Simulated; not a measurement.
# MgAlF5, a composed functional: a self-consistent calculation at fixed positions

Program: an electronic-structure code (development build), plane waves with its own PAW datasets. The cell is strained, with displaced atoms. It was generated, and needn't be a real material.

## Input

Lengths are in Å, energies in eV and positions fractional. Keys for the starting density, mixing and convergence are left out.

```yaml
crystal:
  lattice:
    - [0.004587, 0.058099, 3.589011]
    - [3.619114, -3.176114, 1.749007]
    - [3.565457, 3.117868, -1.739598]
  atoms:
    - { symbol: Mg, position: [0.017256, 0.992098, 0.988444] }
    - { symbol: Al, position: [0.030128, 0.480998, 0.496769] }
    - { symbol: F, position: [0.981584, 0.736301, 0.742292] }
    - { symbol: F, position: [0.011494, 0.267792, 0.248911] }
    - { symbol: F, position: [0.475741, 0.51201, 0.492968] }
    - { symbol: F, position: [0.699713, 0.797381, 0.197189] }
    - { symbol: F, position: [0.300913, 0.211545, 0.789129] }
kpoints:
  mp_grid: { grid: [6, 4, 4], shift: [0.5, 0.0, 0.5] }
magnetization:
  spin_polarized: false
scf:
  occupations: { method: fermi_dirac, width: 0.0608 }
  lower_state_search: "off"
hamiltonian:
  pseudopotentials: { kind: paw }
  xc: { exchange: r2scan, correlation: pbesol }
basis:
  ecutwfc: 500
```

## Result

- Free energy: -6539.1693 eV per cell, -934.1670 eV per atom (its zero depends on the PAW datasets)
- Energy extrapolated to zero smearing: -6539.1693 eV per cell
- Valence electrons: 48
- k-points at the start of the run: 48
- Spin: not polarised

Electrons near each atom are the smooth valence density's integral over a sphere (radii in Å: Mg 1.40, Al 1.40, F 0.96). The spheres may overlap, only waves up to 11 Å⁻¹ are summed, and the values aren't ionic charges.

| Atom | Electrons |
|---|---|
| Mg 1 | 9.53 |
| Al 2 | 5.20 |
| F 3 | 6.86 |
| F 4 | 6.88 |
| F 5 | 6.89 |
| F 6 | 6.79 |
| F 7 | 6.83 |

Long-wave Fourier components of the smooth valence density, as its integral over the cell times exp(-iG·r), in electrons:

| h k l | d, Å | Re | Im |
|---|---|---|---|
| 0 1 0 | 4.795 | 2.67 | 0.72 |
| 0 0 1 | 4.720 | 3.90 | 0.42 |
| 0 1 1 | 3.592 | 14.0 | 0.85 |
| 1 1 0 | 3.213 | -1.27 | 0.42 |
| 1 0 -1 | 3.206 | 1.67 | -0.04 |
| 0 1 -1 | 3.175 | 15.1 | -0.53 |
| 1 0 0 | 3.167 | 9.75 | -1.52 |
| 1 1 -1 | 3.082 | 10.3 | -1.21 |
| 0 2 0 | 2.398 | -6.44 | 0.70 |
| 1 -1 -1 | 2.382 | -10.8 | -2.45 |
| 1 1 1 | 2.369 | -10.7 | -0.90 |
| 0 0 2 | 2.360 | -6.29 | 0.15 |
| 1 2 0 | 2.351 | -9.47 | 0.09 |
| 1 0 -2 | 2.327 | -10.3 | -1.43 |

This state isn't known to be the ground state.
